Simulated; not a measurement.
# Cr2, a composed functional +U: a self-consistent calculation at fixed positions

Program: an electronic-structure code (development build), plane waves with its own PAW datasets. The cell is strained, with displaced atoms. It was generated, and needn't be a real material.

## Input

Lengths are in Å, energies in eV and positions fractional. Keys for the starting density, mixing and convergence are left out.

```yaml
crystal:
  lattice:
    - [-1.735251, 3.511162, 1.922486]
    - [1.933541, 0.07358, 1.973615]
    - [1.973762, 1.858157, 0.033358]
  atoms:
    - { symbol: Cr, position: [0.002477, 0.9757, 0.995333], spin: 3.0 }
    - { symbol: Cr, position: [0.494655, 0.483585, 0.016338], spin: -3.0 }
kpoints:
  mp_grid: { grid: [4, 8, 8], shift: [0.0, 0.5, 0.0] }
magnetization:
  spin_polarized: true
scf:
  occupations: { method: methfessel_paxton, width: 0.0122 }
hamiltonian:
  pseudopotentials: { kind: paw }
  xc: { exchange: r2scan, correlation: pbe }
  hubbard: { projectors: atomic, sites: [{ species: Cr, l: d, u_eff: 3.05 }] }
basis:
  ecutwfc: 500
```

## Result

- Free energy: -6759.8904 eV per cell, -3379.9452 eV per atom (its zero depends on the PAW datasets)
- Energy extrapolated to zero smearing: -6759.8904 eV per cell
- Valence electrons: 28
- k-points at the start of the run: 128
- Spin: collinear
- Total spin moment of the cell: about 0.0 μB

Electrons near each atom are the smooth valence density's integral over a sphere (radii in Å: Cr 1.40). The spheres may overlap, only waves up to 11 Å⁻¹ are summed, and the values aren't ionic charges. The spin moments are the program's own, from other spheres that don't overlap.

| Atom | Electrons | Spin moment, μB |
|---|---|---|
| Cr 1 | 13.62 | 3.69 |
| Cr 2 | 13.62 | -3.69 |

Long-wave Fourier components of the smooth valence density, as its integral over the cell times exp(-iG·r), in electrons:

| h k l | d, Å | Re | Im |
|---|---|---|---|
| 1 0 0 | 4.181 | 0.00 | -0.56 |
| 0 1 1 | 2.353 | -0.13 | 1.42 |
| 0 1 0 | 2.320 | -0.05 | 0.38 |
| 1 1 1 | 2.245 | 14.9 | 1.50 |
| 1 0 1 | 2.217 | 0.02 | 0.61 |
| 0 0 1 | 2.196 | 14.7 | -0.54 |
| 1 -1 0 | 2.126 | 14.1 | -1.69 |
| 2 0 0 | 2.090 | 13.9 | 0.25 |
| 1 1 0 | 1.944 | 12.9 | 1.78 |
| 1 -1 -1 | 1.899 | 12.6 | -1.03 |
| 2 0 1 | 1.785 | 11.8 | -0.22 |
| 1 0 -1 | 1.752 | 0.05 | -1.03 |
| 2 1 1 | 1.739 | -0.05 | 0.47 |
| 2 -1 0 | 1.641 | -0.08 | -0.76 |

This state isn't known to be the ground state.
